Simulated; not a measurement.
# Ga4Ca2Al4, r2SCAN: a self-consistent calculation at fixed positions

Program: an electronic-structure code (development build), plane waves with its own PAW datasets. The cell is strained, with displaced atoms. It was generated, and needn't be a real material.

## Input

Lengths are in Å, energies in eV and positions fractional. Keys for the starting density, mixing and convergence are left out.

```yaml
crystal:
  lattice:
    - [-0.139099, 8.389677, 0.154618]
    - [4.339487, -0.06955, 0.004786]
    - [2.128807, 1.963117, -5.516551]
  atoms:
    - { symbol: Ga, position: [0.203922, 0.418876, 0.23815] }
    - { symbol: Ga, position: [0.70046, 0.405895, 0.22366] }
    - { symbol: Ga, position: [0.31033, 0.619108, 0.787924] }
    - { symbol: Ga, position: [0.781134, 0.638432, 0.790217] }
    - { symbol: Ca, position: [0.001644, 0.955742, 0.010248] }
    - { symbol: Ca, position: [0.501758, 0.992774, 0.008891] }
    - { symbol: Al, position: [0.364104, 0.196383, 0.525746] }
    - { symbol: Al, position: [0.870861, 0.283088, 0.476056] }
    - { symbol: Al, position: [0.128746, 0.752811, 0.494342] }
    - { symbol: Al, position: [0.627328, 0.73471, 0.498737] }
kpoints:
  mp_grid: { grid: [3, 5, 3], shift: [0.0, 0.5, 0.5] }
magnetization:
  spin_polarized: false
scf:
  occupations: { method: fermi_dirac }
  lower_state_search: "off"
hamiltonian:
  pseudopotentials: { kind: paw }
  xc: r2scan
basis:
  ecutwfc: 500
```

## Result

- Free energy: -20969.2079 eV per cell, -2096.9208 eV per atom (its zero depends on the PAW datasets)
- Energy extrapolated to zero smearing: -20969.1537 eV per cell
- Valence electrons: 84
- k-points at the start of the run: 23
- Spin: not polarised

Electrons near each atom are the smooth valence density's integral over a sphere (radii in Å: Ga 1.40, Ca 1.40, Al 1.40). The spheres may overlap, only waves up to 11 Å⁻¹ are summed, and the values aren't ionic charges.

| Atom | Electrons |
|---|---|
| Ga 1 | 12.30 |
| Ga 2 | 12.35 |
| Ga 3 | 12.27 |
| Ga 4 | 12.21 |
| Ca 5 | 8.40 |
| Ca 6 | 8.42 |
| Al 7 | 2.10 |
| Al 8 | 2.07 |
| Al 9 | 2.04 |
| Al 10 | 2.11 |

Long-wave Fourier components of the smooth valence density, as the integral over the cell of the density times exp(-iG·r), in electrons:

| h k l | d, Å | Re | Im |
|---|---|---|---|
| 1 0 0 | 7.939 | -2.35 | 0.48 |
| 0 0 1 | 5.555 | 16.9 | -1.53 |
| 1 0 1 | 5.453 | -1.19 | -0.92 |
| 0 1 0 | 4.045 | -18.8 | 6.53 |
| 0 1 1 | 4.036 | -17.6 | 7.47 |
| 1 0 -1 | 3.987 | -0.34 | 3.16 |
| 2 0 0 | 3.969 | -21.1 | -0.94 |
| 2 0 1 | 3.875 | -14.9 | 0.54 |
| 1 -1 0 | 3.837 | 1.50 | -0.30 |
| 1 1 1 | 3.736 | 2.06 | 0.77 |
| 1 -1 -1 | 3.474 | 1.54 | -4.87 |
| 1 1 0 | 3.409 | 0.49 | 1.20 |
| 2 -1 0 | 3.064 | 44.7 | 3.09 |
| 2 1 1 | 2.966 | 44.1 | -5.70 |

This state isn't known to be the ground state.
